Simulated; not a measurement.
# La4Ga8, PBE: a self-consistent calculation at fixed positions

Program: an electronic-structure code (development build), plane waves with its own PAW datasets. The cell is a slab in vacuum. It was generated, and needn't be a real material.

## Input

Lengths are in Å, energies in eV and positions fractional. Keys for the starting density, mixing and convergence are left out.

```yaml
crystal:
  lattice:
    - [4.329754, 0.0, 0.0]
    - [0.002283, -4.42529, 0.0]
    - [0.0, 0.0, 30.77268339]
  atoms:
    - { symbol: La, position: [0.32492, 0.046526, 0.32118715] }
    - { symbol: La, position: [0.761892, 0.044984, 0.43857281] }
    - { symbol: La, position: [0.224402, 0.010269, 0.56924538] }
    - { symbol: La, position: [0.768762, 0.970477, 0.69098449] }
    - { symbol: Ga, position: [0.71887, 0.53265, 0.35981887] }
    - { symbol: Ga, position: [0.190527, 0.560968, 0.48327592] }
    - { symbol: Ga, position: [0.743208, 0.505847, 0.60320438] }
    - { symbol: Ga, position: [0.278976, 0.514857, 0.723781] }
    - { symbol: Ga, position: [0.691917, 0.524486, 0.27621901] }
    - { symbol: Ga, position: [0.226725, 0.4504, 0.40612007] }
    - { symbol: Ga, position: [0.756898, 0.479073, 0.53153123] }
    - { symbol: Ga, position: [0.24005, 0.54185, 0.64097013] }
kpoints:
  mp_grid: { grid: [4, 4, 1], shift: [0.0, 0.5, 0.0] }
magnetization:
  spin_polarized: false
scf:
  occupations: { method: fermi_dirac, width: 0.0431 }
  lower_state_search: "off"
hamiltonian:
  pseudopotentials: { kind: paw }
  xc: pbe
efield:
  axis: 3
  dipole_correction: true
basis:
  ecutwfc: 420
```

## Result

- Free energy: -55268.2760 eV per cell, -4605.6897 eV per atom (its zero depends on the PAW datasets)
- Energy extrapolated to zero smearing: -55268.2461 eV per cell
- Valence electrons: 148
- k-points at the start of the run: 8
- Spin: not polarised

Electrons near each atom are the smooth valence density's integral over a sphere (radii in Å: La 1.40, Ga 1.40). The spheres may overlap, only waves up to 11 Å⁻¹ are summed, and the values aren't ionic charges.

| Atom | Electrons |
|---|---|
| La 1 | 8.22 |
| La 2 | 8.21 |
| La 3 | 8.22 |
| La 4 | 8.15 |
| Ga 5 | 12.17 |
| Ga 6 | 12.10 |
| Ga 7 | 12.38 |
| Ga 8 | 11.86 |
| Ga 9 | 11.79 |
| Ga 10 | 12.22 |
| Ga 11 | 12.24 |
| Ga 12 | 12.23 |

Long-wave Fourier components of the smooth valence density, as its integral over the cell times exp(-iG·r), in electrons:

| h k l | d, Å | Re | Im |
|---|---|---|---|
| 0 0 1 | 30.773 | -95.9 | 2.67 |
| 0 0 2 | 15.386 | 3.48 | -2.34 |
| 0 0 3 | 10.258 | 30.7 | 0.69 |
| 0 0 4 | 7.693 | -5.27 | -0.92 |
| 0 0 5 | 6.154 | -10.5 | 2.32 |
| 0 0 6 | 5.129 | -5.33 | -1.69 |
| 0 1 0 | 4.425 | -58.6 | 4.40 |
| 0 0 7 | 4.396 | 11.8 | -0.95 |
| 0 1 1 | 4.380 | 32.9 | -2.52 |
| 0 1 -1 | 4.380 | 42.1 | -0.12 |
| 1 0 0 | 4.330 | -2.34 | 0.83 |
| 1 0 1 | 4.287 | 11.4 | 5.90 |
| 1 0 -1 | 4.287 | -19.0 | -6.23 |
| 0 1 2 | 4.253 | 3.65 | -0.57 |

This state isn't known to be the ground state.
